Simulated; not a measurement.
# Si2Y, HSE06: a self-consistent calculation at fixed positions

Program: an electronic-structure code (development build), plane waves with its own PAW datasets. The cell is a known structure type with other elements put in, at an estimated volume. It was generated, and needn't be a real material.

## Input

Lengths are in Å, energies in eV and positions fractional. Keys for the starting density, mixing and convergence are left out.

```yaml
crystal:
  lattice:
    - [4.153374, 0.0, 0.0]
    - [-2.076687, 3.596928, 0.0]
    - [0.0, 0.0, 4.048973]
  atoms:
    - { symbol: Si, position: [0.3333, 0.6667, 0.5] }
    - { symbol: Si, position: [0.6666, 0.3333, 0.5] }
    - { symbol: "Y", position: [0.0, 0.0, 0.0] }
kpoints:
  mp_grid: { grid: [3, 3, 3], shift: [0, 0, 0] }
magnetization:
  spin_polarized: false
scf:
  occupations: { method: fermi_dirac }
hamiltonian:
  pseudopotentials: { kind: paw }
  xc: hse06
basis:
  ecutwfc: 420
```

## Result

The hybrid ran on the mesh above. Its free energy and density were then corrected to a 5×5×5 mesh, by adding the change that a PBE run showed between the two meshes.

- Free energy: -5125.3485 eV per cell, -1708.4495 eV per atom (its zero depends on the PAW datasets)
- Valence electrons: 19
- k-points at the start of the run: 8
- Spin: not polarised

Electrons near each atom are the smooth valence density's integral over a sphere (radii in Å: Si 1.40, Y 1.40). The spheres may overlap, only waves up to 11 Å⁻¹ are summed, and the values aren't ionic charges.

| Atom | Electrons |
|---|---|
| Si 1 | 3.49 |
| Si 2 | 3.49 |
| Y 3 | 8.82 |

Long-wave Fourier components of the smooth valence density, as its integral over the cell times exp(-iG·r), in electrons:

| h k l | d, Å | Re | Im |
|---|---|---|---|
| 0 0 1 | 4.049 | 2.97 | 0.00 |
| 0 1 0 | 3.597 | 4.63 | 0.00 |
| 1 0 0 | 3.597 | 4.63 | 0.00 |
| 1 -1 0 | 3.597 | 4.63 | 0.00 |
| 0 1 1 | 2.689 | 5.21 | 0.00 |
| 0 1 -1 | 2.689 | 5.21 | 0.00 |
| 1 0 1 | 2.689 | 5.21 | 0.00 |
| 1 0 -1 | 2.689 | 5.21 | 0.00 |
| 1 -1 1 | 2.689 | 5.21 | 0.00 |
| 1 -1 -1 | 2.689 | 5.21 | 0.00 |
| 1 1 0 | 2.077 | 3.22 | 0.00 |
| 1 -2 0 | 2.077 | 3.22 | 0.00 |
| 2 -1 0 | 2.077 | 3.22 | 0.00 |
| 0 0 2 | 2.025 | 2.91 | 0.00 |

This state isn't known to be the ground state.
